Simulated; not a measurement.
# Ge2TmCo2Si, r2SCAN: a self-consistent calculation at fixed positions

Program: an electronic-structure code (development build), plane waves with its own PAW datasets. The cell is a crystal's, with a point defect. It was generated, and needn't be a real material.

## Input

Lengths are in Å, energies in eV and positions fractional. Keys for the starting density, mixing and convergence are left out.

```yaml
crystal:
  lattice:
    - [-0.016847, 4.160974, 0.053427]
    - [3.926313, -0.016847, 0.004068]
    - [1.949341, 2.001248, -5.753132]
  atoms:
    - { symbol: Ge, position: [0.387203, 0.362824, 0.248009] }
    - { symbol: Ge, position: [0.618111, 0.612479, 0.751653] }
    - { symbol: Tm, position: [0.996306, 0.000478, 0.002415] }
    - { symbol: Co, position: [0.766981, 0.247071, 0.495652] }
    - { symbol: Co, position: [0.241282, 0.768401, 0.500744] }
    - { symbol: Si, position: [0.790194, 0.779931, 0.448444] }
kpoints:
  mp_grid: { grid: [5, 5, 3], shift: [0.5, 0.5, 0.0] }
magnetization:
  spin_polarized: false
scf:
  occupations: { method: fermi_dirac, width: 0.013 }
  lower_state_search: standard
hamiltonian:
  pseudopotentials: { kind: paw }
  xc: r2scan
basis:
  ecutwfc: 500
```

## Result

- Free energy: -32424.8510 eV per cell, -5404.1418 eV per atom (its zero depends on the PAW datasets)
- Energy extrapolated to zero smearing: -32424.8454 eV per cell
- Valence electrons: 89
- k-points at the start of the run: 38
- Spin: not polarised

Electrons near each atom are the smooth valence density's integral over a sphere (radii in Å: Ge 1.40, Tm 1.40, Co 1.39, Si 1.40). The spheres may overlap, only waves up to 11 Å⁻¹ are summed, and the values aren't ionic charges.

| Atom | Electrons |
|---|---|
| Ge 1 | 13.06 |
| Ge 2 | 13.81 |
| Tm 3 | 20.96 |
| Co 4 | 17.52 |
| Co 5 | 17.28 |
| Si 6 | 6.25 |

Long-wave Fourier components of the smooth valence density, as its integral over the cell times exp(-iG·r), in electrons:

| h k l | d, Å | Re | Im |
|---|---|---|---|
| 0 0 1 | 5.780 | -13.4 | -1.59 |
| 1 0 0 | 3.946 | 4.27 | 2.63 |
| 1 0 1 | 3.883 | 1.40 | -1.60 |
| 0 1 0 | 3.720 | 4.55 | 0.50 |
| 0 1 1 | 3.715 | 0.11 | -3.29 |
| 0 0 2 | 2.890 | 22.1 | 0.65 |
| 1 -1 0 | 2.867 | 10.6 | -2.02 |
| 1 0 -1 | 2.863 | 24.8 | -0.35 |
| 1 1 1 | 2.843 | 10.4 | 2.67 |
| 1 0 2 | 2.792 | 29.6 | 0.55 |
| 0 1 -1 | 2.753 | 26.1 | 0.52 |
| 0 1 2 | 2.747 | 29.7 | 1.19 |
| 1 -1 -1 | 2.585 | 37.9 | 0.95 |
| 1 1 0 | 2.571 | 37.9 | -1.15 |

This state isn't known to be the ground state.
